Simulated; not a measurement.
# Li2AgAl, r2SCAN0: a self-consistent calculation at fixed positions

Program: an electronic-structure code (development build), plane waves with its own PAW datasets. The cell is strained, with displaced atoms. It was generated, and needn't be a real material.

## Input

Lengths are in Å, energies in eV and positions fractional. Keys for the starting density, mixing and convergence are left out.

```yaml
crystal:
  lattice:
    - [0.024775, 3.240202, 3.22488]
    - [3.237076, 0.02038, 3.229274]
    - [3.245081, 3.252601, 0.012376]
  atoms:
    - { symbol: Li, position: [0.497023, 0.549347, 0.481244] }
    - { symbol: Ag, position: [0.715507, 0.732876, 0.780418] }
    - { symbol: Al, position: [0.937367, 0.017126, 0.003285] }
    - { symbol: Li, position: [0.259125, 0.247838, 0.256277] }
kpoints:
  mp_grid: { grid: [3, 3, 3], shift: [0, 0, 0] }
magnetization:
  spin_polarized: false
scf:
  occupations: { method: methfessel_paxton, width: 0.2327 }
hamiltonian:
  pseudopotentials: { kind: paw }
  xc: r2scan0
basis:
  ecutwfc: 500
```

## Result

The hybrid ran on the mesh above. Its free energy and density were then corrected to a 5×5×5 mesh, by adding the change that an r2SCAN run showed between the two meshes.

- Free energy: -8554.3863 eV per cell, -2138.5966 eV per atom (its zero depends on the PAW datasets)
- Valence electrons: 28
- k-points at the start of the run: 14
- Spin: not polarised

Electrons near each atom are the smooth valence density's integral over a sphere (radii in Å: Li 1.40, Ag 1.40, Al 1.40). The spheres may overlap, only waves up to 11 Å⁻¹ are summed, and the values aren't ionic charges.

| Atom | Electrons |
|---|---|
| Li 1 | 2.73 |
| Ag 2 | 18.15 |
| Al 3 | 1.90 |
| Li 4 | 2.72 |

Long-wave Fourier components of the smooth valence density, as the integral over the cell of the density times exp(-iG·r), in electrons:

| h k l | d, Å | Re | Im |
|---|---|---|---|
| 1 1 1 | 3.750 | 1.00 | -11.6 |
| 0 0 1 | 3.731 | 1.57 | 11.8 |
| 0 1 0 | 3.719 | -2.55 | 12.8 |
| 1 0 0 | 3.712 | -4.44 | 12.4 |
| 1 0 1 | 3.236 | -12.7 | 0.37 |
| 0 1 1 | 3.228 | -12.7 | 0.69 |
| 1 1 0 | 3.221 | -12.1 | -4.54 |
| 1 1 2 | 2.297 | 12.9 | -0.86 |
| 1 2 1 | 2.286 | 12.5 | 1.50 |
| 2 1 1 | 2.286 | 12.3 | 2.89 |
| 0 1 -1 | 2.280 | 12.3 | 2.32 |
| 1 0 -1 | 2.274 | 12.1 | 3.69 |
| 1 -1 0 | 2.274 | 12.8 | 1.45 |
| 2 1 2 | 1.958 | -3.12 | 6.52 |

This state isn't known to be the ground state.
